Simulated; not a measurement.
# H2Yb2O3, PBE +U: a self-consistent calculation at fixed positions

Program: an electronic-structure code (development build), plane waves with its own PAW datasets. The cell is a known structure type with other elements put in, at an estimated volume. It was generated, and needn't be a real material.

## Input

Lengths are in Å, energies in eV and positions fractional. Keys for the starting density, mixing and convergence are left out.

```yaml
crystal:
  lattice:
    - [3.28131553, 0.0, 0.0]
    - [-1.64065826, 2.84170446, 0.0]
    - [0.0, 0.0, 8.20062998]
  atoms:
    - { symbol: H, position: [0.3333, 0.6667, 0.5666] }
    - { symbol: H, position: [0.6667, 0.3333, 0.4334] }
    - { symbol: Yb, position: [0.6667, 0.3333, 0.8399], spin: 1.0 }
    - { symbol: Yb, position: [0.3333, 0.6667, 0.1601], spin: 1.0 }
    - { symbol: O, position: [0.3333, 0.6667, 0.6949] }
    - { symbol: O, position: [0.6667, 0.3333, 0.3051] }
    - { symbol: O, position: [0.0, 0.0, 0.0] }
kpoints:
  mp_grid: { grid: [6, 6, 3], shift: [0.0, 0.0, 0.0] }
magnetization:
  spin_polarized: true
scf:
  occupations: { method: fermi_dirac, width: 0.0398 }
hamiltonian:
  pseudopotentials: { kind: paw }
  xc: pbe
  hubbard:
    projectors: all-electron-ortho-atomic
    sites: [{ species: Yb, l: f, u_eff: 4.13 }]
basis:
  ecutwfc: 420
```

## Result

- Free energy: -29329.0485 eV per cell, -4189.8641 eV per atom (its zero depends on the PAW datasets)
- Energy extrapolated to zero smearing: -29329.0469 eV per cell
- Valence electrons: 68
- k-points at the start of the run: 34
- Spin: collinear, with every site's spin moment under 0.01 μB

Electrons near each atom are the smooth valence density's integral over a sphere (radii in Å: H 0.66, Yb 1.40, O 0.95). The spheres may overlap, only waves up to 11 Å⁻¹ are summed, and the values aren't ionic charges.

| Atom | Electrons |
|---|---|
| H 1 | 0.86 |
| H 2 | 0.86 |
| Yb 3 | 22.57 |
| Yb 4 | 22.57 |
| O 5 | 5.84 |
| O 6 | 5.84 |
| O 7 | 5.77 |

Long-wave Fourier components of the smooth valence density, as its integral over the cell times exp(-iG·r), in electrons:

| h k l | d, Å | Re | Im |
|---|---|---|---|
| 0 0 1 | 8.201 | 24.4 | 0.00 |
| 0 0 2 | 4.100 | -18.4 | 0.00 |
| 1 0 0 | 2.842 | -16.5 | 0.00 |
| 0 1 0 | 2.842 | -16.5 | 0.00 |
| 1 -1 0 | 2.842 | -16.5 | 0.00 |
| 0 0 3 | 2.733 | -19.6 | 0.00 |
| 0 1 1 | 2.685 | 13.3 | 0.00 |
| 0 1 -1 | 2.685 | -17.8 | 0.00 |
| 1 0 1 | 2.685 | -17.8 | 0.00 |
| 1 0 -1 | 2.685 | 13.3 | 0.00 |
| 1 -1 1 | 2.685 | 13.3 | 0.00 |
| 1 -1 -1 | 2.685 | -17.8 | 0.00 |
| 0 1 2 | 2.336 | 38.7 | 0.00 |
| 0 1 -2 | 2.336 | -14.2 | 0.00 |

This state isn't known to be the ground state.
